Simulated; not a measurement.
# Tl3Tb, LDA: a self-consistent calculation at fixed positions

Program: an electronic-structure code (development build), plane waves with its own PAW datasets. The cell is strained, with displaced atoms. It was generated, and needn't be a real material.

## Input

Lengths are in Å, energies in eV and positions fractional. Keys for the starting density, mixing and convergence are left out.

```yaml
crystal:
  lattice:
    - [4.766129, 0.064775, 0.136129]
    - [0.064775, 4.815564, 0.099084]
    - [0.136129, 0.099084, 4.500415]
  atoms:
    - { symbol: Tl, position: [0.976251, 0.549784, 0.485018] }
    - { symbol: Tl, position: [0.464776, 0.985106, 0.434812] }
    - { symbol: Tl, position: [0.519499, 0.510095, 0.056253] }
    - { symbol: Tb, position: [0.007579, 0.987421, 0.891663] }
kpoints:
  mp_grid: { grid: [4, 4, 4], shift: [0.0, 0.0, 0.5] }
magnetization:
  spin_polarized: false
scf:
  occupations: { method: fermi_dirac }
  lower_state_search: "off"
hamiltonian:
  pseudopotentials: { kind: paw }
  xc: lda
basis:
  ecutwfc: 420
```

## Result

- Free energy: -43169.6455 eV per cell, -10792.4114 eV per atom (its zero depends on the PAW datasets)
- Energy extrapolated to zero smearing: -43169.2149 eV per cell
- Valence electrons: 58
- k-points at the start of the run: 32
- Spin: not polarised

Electrons near each atom are the smooth valence density's integral over a sphere (radii in Å: Tl 1.40, Tb 1.40). The spheres may overlap, only waves up to 11 Å⁻¹ are summed, and the values aren't ionic charges.

| Atom | Electrons |
|---|---|
| Tl 1 | 11.43 |
| Tl 2 | 11.44 |
| Tl 3 | 11.39 |
| Tb 4 | 16.93 |

Long-wave Fourier components of the smooth valence density, as the integral over the cell of the density times exp(-iG·r), in electrons:

| h k l | d, Å | Re | Im |
|---|---|---|---|
| 0 1 0 | 4.811 | 5.71 | 5.82 |
| 1 0 0 | 4.759 | 5.47 | -0.23 |
| 0 0 1 | 4.492 | 2.12 | 1.33 |
| 1 1 0 | 3.427 | 5.23 | -2.19 |
| 1 0 1 | 3.365 | 2.01 | 13.7 |
| 0 1 1 | 3.353 | 2.76 | 6.41 |
| 1 -1 0 | 3.341 | 5.59 | -6.50 |
| 0 1 -1 | 3.217 | 2.70 | -9.65 |
| 1 0 -1 | 3.176 | 1.72 | -11.5 |
| 1 1 1 | 2.823 | 25.1 | 7.75 |
| 1 -1 1 | 2.696 | 25.0 | 9.48 |
| 1 -1 -1 | 2.666 | 24.3 | -5.37 |
| 1 1 -1 | 2.635 | 25.7 | -7.36 |
| 0 2 0 | 2.405 | 23.9 | -1.16 |

This state isn't known to be the ground state. Spin polarisation was switched off, and a magnetic state may lie much lower.
